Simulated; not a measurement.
# La2Au2Ge2, PBE: a self-consistent calculation at fixed positions

Program: an electronic-structure code (development build), plane waves with its own PAW datasets. The cell matches entry 1510164 of the Crystallography Open Database, at 1.018 times its volume per atom.

## Input

Lengths are in Å, energies in eV and positions fractional. Keys for the starting density, mixing and convergence are left out.

```yaml
crystal:
  lattice:
    - [4.48864223, 0.0, 0.0]
    - [-2.24432111, 3.88728288, 0.0]
    - [0.0, 0.0, 8.20922566]
  atoms:
    - { symbol: La, position: [0.0, 0.0, 0.0096] }
    - { symbol: La, position: [0.0, 0.0, 0.5096] }
    - { symbol: Au, position: [0.3333, 0.6667, 0.25] }
    - { symbol: Au, position: [0.6666, 0.3333, 0.75] }
    - { symbol: Ge, position: [0.3333, 0.6667, 0.7773] }
    - { symbol: Ge, position: [0.6666, 0.3333, 0.2773] }
kpoints:
  mp_grid: { grid: [5, 5, 3], shift: [0.0, 0.0, 0.5] }
magnetization:
  spin_polarized: false
scf:
  occupations: { method: fermi_dirac, width: 0.0215 }
hamiltonian:
  pseudopotentials: { kind: paw }
  xc: pbe
basis:
  ecutwfc: 420
```

## Result

- Free energy: -47394.0844 eV per cell, -7899.0141 eV per atom (its zero depends on the PAW datasets)
- Energy extrapolated to zero smearing: -47394.0818 eV per cell
- Valence electrons: 88
- k-points at the start of the run: 24
- Spin: not polarised

Electrons near each atom are the smooth valence density's integral over a sphere (radii in Å: La 1.40, Au 1.40, Ge 1.40). The spheres may overlap, only waves up to 11 Å⁻¹ are summed, and the values aren't ionic charges.

| Atom | Electrons |
|---|---|
| La 1 | 8.18 |
| La 2 | 8.18 |
| Au 3 | 17.98 |
| Au 4 | 17.98 |
| Ge 5 | 13.09 |
| Ge 6 | 13.09 |

Long-wave Fourier components of the smooth valence density, as its integral over the cell times exp(-iG·r), in electrons:

| h k l | d, Å | Re | Im |
|---|---|---|---|
| 0 0 2 | 4.105 | -38.1 | 6.14 |
| 0 1 0 | 3.887 | -13.7 | 0.00 |
| 1 0 0 | 3.887 | -13.7 | -0.01 |
| 1 -1 0 | 3.887 | -13.7 | -0.01 |
| 0 1 1 | 3.513 | 4.91 | 3.18 |
| 0 1 -1 | 3.513 | -4.91 | 3.18 |
| 1 0 1 | 3.513 | -4.91 | -3.19 |
| 1 0 -1 | 3.513 | 4.91 | -3.18 |
| 1 -1 1 | 3.513 | 4.91 | 3.19 |
| 1 -1 -1 | 3.513 | -4.91 | 3.18 |
| 0 1 2 | 2.822 | 26.9 | -4.01 |
| 0 1 -2 | 2.822 | 26.9 | 4.01 |
| 1 0 2 | 2.822 | 26.9 | -4.01 |
| 1 0 -2 | 2.822 | 26.9 | 4.02 |

This state isn't known to be the ground state.
